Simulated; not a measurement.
# Rh4Gd2, PBE: a self-consistent calculation at fixed positions

Program: an electronic-structure code (development build), plane waves with its own PAW datasets. The cell is a known structure type with other elements put in, at an estimated volume. It was generated, and needn't be a real material.

## Input

Lengths are in Å, energies in eV and positions fractional. Keys for the starting density, mixing and convergence are left out.

```yaml
crystal:
  lattice:
    - [0.0, 3.738624, 3.738624]
    - [3.738624, 0.0, 3.738624]
    - [3.738624, 3.738624, 0.0]
  atoms:
    - { symbol: Rh, position: [0.625, 0.625, 0.625] }
    - { symbol: Rh, position: [0.125, 0.625, 0.625] }
    - { symbol: Rh, position: [0.625, 0.625, 0.125] }
    - { symbol: Rh, position: [0.625, 0.125, 0.625] }
    - { symbol: Gd, position: [0.0, 0.0, 0.0] }
    - { symbol: Gd, position: [0.25, 0.25, 0.25] }
kpoints:
  mp_grid: { grid: [4, 4, 4], shift: [0.0, 0.0, 0.0] }
magnetization:
  spin_polarized: false
scf:
  occupations: { method: fermi_dirac }
  lower_state_search: "off"
hamiltonian:
  pseudopotentials: { kind: paw }
  xc: pbe
basis:
  ecutwfc: 420
```

## Result

- Free energy: -44265.9584 eV per cell, -7377.6597 eV per atom (its zero depends on the PAW datasets)
- Energy extrapolated to zero smearing: -44265.1537 eV per cell
- Valence electrons: 104
- k-points at the start of the run: 8
- Spin: not polarised

Electrons near each atom are the smooth valence density's integral over a sphere (radii in Å: Rh 1.40, Gd 1.40). The spheres may overlap, only waves up to 11 Å⁻¹ are summed, and the values aren't ionic charges.

| Atom | Electrons |
|---|---|
| Rh 1 | 16.41 |
| Rh 2 | 16.41 |
| Rh 3 | 16.41 |
| Rh 4 | 16.41 |
| Gd 5 | 15.98 |
| Gd 6 | 15.98 |

Long-wave Fourier components of the smooth valence density, as its integral over the cell times exp(-iG·r), in electrons:

| h k l | d, Å | Re | Im |
|---|---|---|---|
| 0 0 1 | 4.317 | -5.57 | 5.57 |
| 0 1 0 | 4.317 | -5.57 | 5.57 |
| 1 0 0 | 4.317 | -5.57 | 5.57 |
| 1 1 1 | 4.317 | -5.57 | -5.57 |
| 0 1 -1 | 2.644 | 18.6 | 0.00 |
| 1 0 -1 | 2.644 | 18.6 | 0.00 |
| 1 1 2 | 2.644 | 18.6 | 0.00 |
| 1 -1 0 | 2.644 | 18.6 | 0.00 |
| 1 2 1 | 2.644 | 18.6 | 0.00 |
| 2 1 1 | 2.644 | 18.6 | 0.00 |
| 0 1 2 | 2.255 | 19.0 | 19.0 |
| 0 2 1 | 2.255 | 19.0 | 19.0 |
| 1 0 2 | 2.255 | 19.0 | 19.0 |
| 1 1 -1 | 2.255 | 19.0 | -19.0 |

This state isn't known to be the ground state.
